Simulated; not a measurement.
# As6KAgCs2, PBEsol: a self-consistent calculation at fixed positions

Program: an electronic-structure code (development build), plane waves with its own PAW datasets. The cell is a known structure type with other elements put in, then strained and with its atoms displaced. It was generated, and needn't be a real material.

## Input

Lengths are in Å, energies in eV and positions fractional. Keys for the starting density, mixing and convergence are left out.

```yaml
crystal:
  lattice:
    - [-0.132247, 5.043234, 5.035048]
    - [4.837928, -0.019543, 4.922344]
    - [4.792274, 4.884876, 0.026111]
  atoms:
    - { symbol: As, position: [0.760139, 0.233956, 0.232031] }
    - { symbol: As, position: [0.219283, 0.766505, 0.233248] }
    - { symbol: As, position: [0.234537, 0.760364, 0.768051] }
    - { symbol: As, position: [0.743104, 0.237413, 0.79256] }
    - { symbol: As, position: [0.23477, 0.237816, 0.759949] }
    - { symbol: As, position: [0.769131, 0.778207, 0.233173] }
    - { symbol: K, position: [0.524541, 0.502075, 0.490472] }
    - { symbol: Ag, position: [0.002342, 0.000307, 0.987866] }
    - { symbol: Cs, position: [0.248747, 0.238252, 0.261338] }
    - { symbol: Cs, position: [0.733892, 0.764314, 0.758789] }
kpoints:
  mp_grid: { grid: [3, 3, 3], shift: [0.0, 0.5, 0.5] }
magnetization:
  spin_polarized: false
scf:
  occupations: { method: fermi_dirac }
  lower_state_search: "off"
hamiltonian:
  pseudopotentials: { kind: paw }
  xc: pbesol
basis:
  ecutwfc: 420
```

## Result

- Free energy: -49080.6689 eV per cell, -4908.0669 eV per atom (its zero depends on the PAW datasets)
- Energy extrapolated to zero smearing: -49080.5878 eV per cell
- Valence electrons: 136
- k-points at the start of the run: 14
- Spin: not polarised

Electrons near each atom are the smooth valence density's integral over a sphere (radii in Å: As 1.40, K 1.40, Ag 1.40, Cs 1.40). The spheres may overlap, only waves up to 11 Å⁻¹ are summed, and the values aren't ionic charges.

| Atom | Electrons |
|---|---|
| As 1 | 13.98 |
| As 2 | 13.97 |
| As 3 | 14.05 |
| As 4 | 14.03 |
| As 5 | 13.93 |
| As 6 | 14.05 |
| K 7 | 8.33 |
| Ag 8 | 19.17 |
| Cs 9 | 6.73 |
| Cs 10 | 6.73 |

Long-wave Fourier components of the smooth valence density, as its integral over the cell times exp(-iG·r), in electrons:

| h k l | d, Å | Re | Im |
|---|---|---|---|
| 1 0 0 | 5.859 | 15.7 | 1.07 |
| 0 1 0 | 5.685 | 18.2 | -0.12 |
| 1 1 1 | 5.652 | 20.4 | 1.85 |
| 0 0 1 | 5.615 | 19.1 | 0.52 |
| 1 0 1 | 4.970 | 37.5 | 0.16 |
| 1 1 0 | 4.964 | 37.2 | 3.14 |
| 0 1 1 | 4.878 | 36.8 | -1.19 |
| 2 1 1 | 3.561 | 6.90 | -1.36 |
| 1 -1 0 | 3.545 | 6.12 | -2.47 |
| 1 0 -1 | 3.509 | 5.35 | 3.13 |
| 0 1 -1 | 3.465 | 6.48 | -0.58 |
| 1 2 1 | 3.450 | 6.30 | 1.00 |
| 1 1 2 | 3.421 | 6.71 | 0.98 |
| 2 0 1 | 3.050 | 5.35 | 0.89 |

This state isn't known to be the ground state.
